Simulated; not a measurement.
# Ge8Li8, r2SCAN: a self-consistent calculation at fixed positions

Program: an electronic-structure code (development build), plane waves with its own PAW datasets. The cell is strained, with displaced atoms. It was generated, and needn't be a real material.

## Input

Lengths are in Å, energies in eV and positions fractional. Keys for the starting density, mixing and convergence are left out.

```yaml
crystal:
  lattice:
    - [-0.007537, 0.009872, 5.851449]
    - [4.943073, -4.895588, 2.91103]
    - [4.881405, 4.826383, -2.923754]
  atoms:
    - { symbol: Ge, position: [0.573777, 0.166999, 0.042678] }
    - { symbol: Ge, position: [0.18606, 0.453573, 0.185829] }
    - { symbol: Ge, position: [0.138876, 0.362897, 0.443639] }
    - { symbol: Ge, position: [0.026592, 0.000141, 0.350293] }
    - { symbol: Ge, position: [0.492917, 0.829023, 0.878188] }
    - { symbol: Ge, position: [0.775853, 0.549318, 0.871761] }
    - { symbol: Ge, position: [0.805908, 0.671508, 0.569999] }
    - { symbol: Ge, position: [0.019724, 0.974927, 0.688082] }
    - { symbol: Li, position: [0.987473, 0.165749, 0.995159] }
    - { symbol: Li, position: [0.575742, 0.550016, 0.203524] }
    - { symbol: Li, position: [0.660588, 0.297913, 0.534027] }
    - { symbol: Li, position: [0.501648, 0.952662, 0.290177] }
    - { symbol: Li, position: [0.068841, 0.796748, 0.033974] }
    - { symbol: Li, position: [0.358599, 0.451213, 0.85879] }
    - { symbol: Li, position: [0.32108, 0.639646, 0.489239] }
    - { symbol: Li, position: [0.464082, 0.065248, 0.688553] }
kpoints:
  mp_grid: { grid: [4, 3, 3], shift: [0.0, 0.0, 0.0] }
magnetization:
  spin_polarized: false
scf:
  occupations: { method: tetrahedron }
  lower_state_search: "off"
hamiltonian:
  pseudopotentials: { kind: paw }
  xc: r2scan
basis:
  ecutwfc: 500
```

## Result

- Free energy: -36065.8514 eV per cell, -2254.1157 eV per atom (its zero depends on the PAW datasets)
- Valence electrons: 136
- k-points at the start of the run: 19
- Spin: not polarised

Electrons near each atom are the smooth valence density's integral over a sphere (radii in Å: Ge 1.40, Li 1.40). The spheres may overlap, only waves up to 11 Å⁻¹ are summed, and the values aren't ionic charges.

| Atom | Electrons |
|---|---|
| Ge 1 | 12.85 |
| Ge 2 | 13.07 |
| Ge 3 | 13.02 |
| Ge 4 | 12.84 |
| Ge 5 | 13.27 |
| Ge 6 | 13.23 |
| Ge 7 | 12.82 |
| Ge 8 | 12.93 |
| Li 9 | 2.72 |
| Li 10 | 2.67 |
| Li 11 | 2.64 |
| Li 12 | 2.55 |
| Li 13 | 2.65 |
| Li 14 | 2.74 |
| Li 15 | 2.82 |
| Li 16 | 2.86 |

Long-wave Fourier components of the smooth valence density, as the integral over the cell of the density times exp(-iG·r), in electrons:

| h k l | d, Å | Re | Im |
|---|---|---|---|
| 0 1 0 | 6.963 | -1.41 | 3.43 |
| 0 0 1 | 6.865 | 0.24 | 4.81 |
| 1 0 -1 | 5.033 | -8.71 | 15.1 |
| 1 0 0 | 5.022 | 13.4 | 2.00 |
| 1 1 0 | 5.022 | -13.7 | -2.12 |
| 1 1 -1 | 5.007 | -21.5 | 2.54 |
| 0 1 1 | 4.912 | -22.2 | 3.82 |
| 0 1 -1 | 4.865 | 20.2 | -8.82 |
| 1 -1 -1 | 3.528 | -42.7 | -6.06 |
| 1 -1 0 | 3.516 | 13.9 | 1.49 |
| 1 2 0 | 3.515 | 57.3 | -2.68 |
| 1 2 -1 | 3.502 | -2.11 | 0.71 |
| 1 0 -2 | 3.498 | -9.28 | 13.9 |
| 1 1 1 | 3.495 | 19.1 | 1.28 |

This state isn't known to be the ground state.
